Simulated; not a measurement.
# AgF10SbZr2, PBEsol: a self-consistent calculation at fixed positions

Program: an electronic-structure code (development build), plane waves with its own PAW datasets. The cell is a crystal's, with a point defect. It was generated, and needn't be a real material.

## Input

Lengths are in Å, energies in eV and positions fractional. Keys for the starting density, mixing and convergence are left out.

```yaml
crystal:
  lattice:
    - [4.886983, 3.514079, -0.202734]
    - [4.917457, -3.554841, -0.054612]
    - [3.744275, 0.134133, -7.34336]
  atoms:
    - { symbol: Ag, position: [0.98989, 0.018216, 0.010071] }
    - { symbol: F, position: [0.249449, 0.801845, 0.679881] }
    - { symbol: F, position: [0.209295, 0.763135, 0.314464] }
    - { symbol: F, position: [0.766594, 0.192469, 0.31821] }
    - { symbol: F, position: [0.786556, 0.23598, 0.685676] }
    - { symbol: Sb, position: [0.026385, 0.980843, 0.498518] }
    - { symbol: F, position: [0.28481, 0.276504, 0.887486] }
    - { symbol: F, position: [0.717395, 0.702151, 0.121996] }
    - { symbol: F, position: [0.340949, 0.642915, 0.00397] }
    - { symbol: F, position: [0.674429, 0.341446, 0.996078] }
    - { symbol: Zr, position: [0.497021, 0.491238, 0.774871] }
    - { symbol: Zr, position: [0.497577, 0.50162, 0.238967] }
    - { symbol: F, position: [0.245756, 0.248186, 0.35807] }
    - { symbol: F, position: [0.765885, 0.744069, 0.636426] }
kpoints:
  mp_grid: { grid: [4, 3, 3], shift: [0.0, 0.5, 0.5] }
magnetization:
  spin_polarized: false
scf:
  occupations: { method: gaussian, width: 0.0149 }
  lower_state_search: "off"
hamiltonian:
  pseudopotentials: { kind: paw }
  xc: pbesol
basis:
  ecutwfc: 420
```

## Result

- Free energy: -30199.8751 eV per cell, -2157.1339 eV per atom (its zero depends on the PAW datasets)
- Energy extrapolated to zero smearing: -30199.8748 eV per cell
- Valence electrons: 128
- k-points at the start of the run: 19
- Spin: not polarised

Electrons near each atom are the smooth valence density's integral over a sphere (radii in Å: Ag 1.40, F 0.96, Sb 1.40, Zr 1.40). The spheres may overlap, only waves up to 11 Å⁻¹ are summed, and the values aren't ionic charges.

| Atom | Electrons |
|---|---|
| Ag 1 | 17.81 |
| F 2 | 6.71 |
| F 3 | 6.75 |
| F 4 | 6.68 |
| F 5 | 6.72 |
| Sb 6 | 12.90 |
| F 7 | 6.75 |
| F 8 | 6.77 |
| F 9 | 6.71 |
| F 10 | 6.71 |
| Zr 11 | 10.38 |
| Zr 12 | 10.44 |
| F 13 | 6.72 |
| F 14 | 6.70 |

Long-wave Fourier components of the smooth valence density, as its integral over the cell times exp(-iG·r), in electrons:

| h k l | d, Å | Re | Im |
|---|---|---|---|
| 0 0 1 | 7.238 | 10.3 | -1.78 |
| 0 1 0 | 5.536 | 4.83 | -1.40 |
| 1 0 0 | 5.392 | 5.53 | -0.84 |
| 1 0 1 | 5.233 | -9.21 | 1.50 |
| 0 1 1 | 5.128 | -9.32 | -5.14 |
| 1 1 1 | 4.861 | 8.88 | -1.76 |
| 1 1 0 | 4.308 | 55.1 | -1.34 |
| 0 1 -1 | 3.910 | -8.35 | -3.24 |
| 1 1 2 | 3.809 | -0.55 | -2.02 |
| 1 0 -1 | 3.768 | -5.52 | 3.80 |
| 0 0 2 | 3.619 | 5.83 | -0.70 |
| 1 0 2 | 3.608 | 50.3 | -3.36 |
| 1 -1 0 | 3.532 | 33.6 | -0.78 |
| 0 1 2 | 3.501 | 49.2 | -2.17 |

This state isn't known to be the ground state.
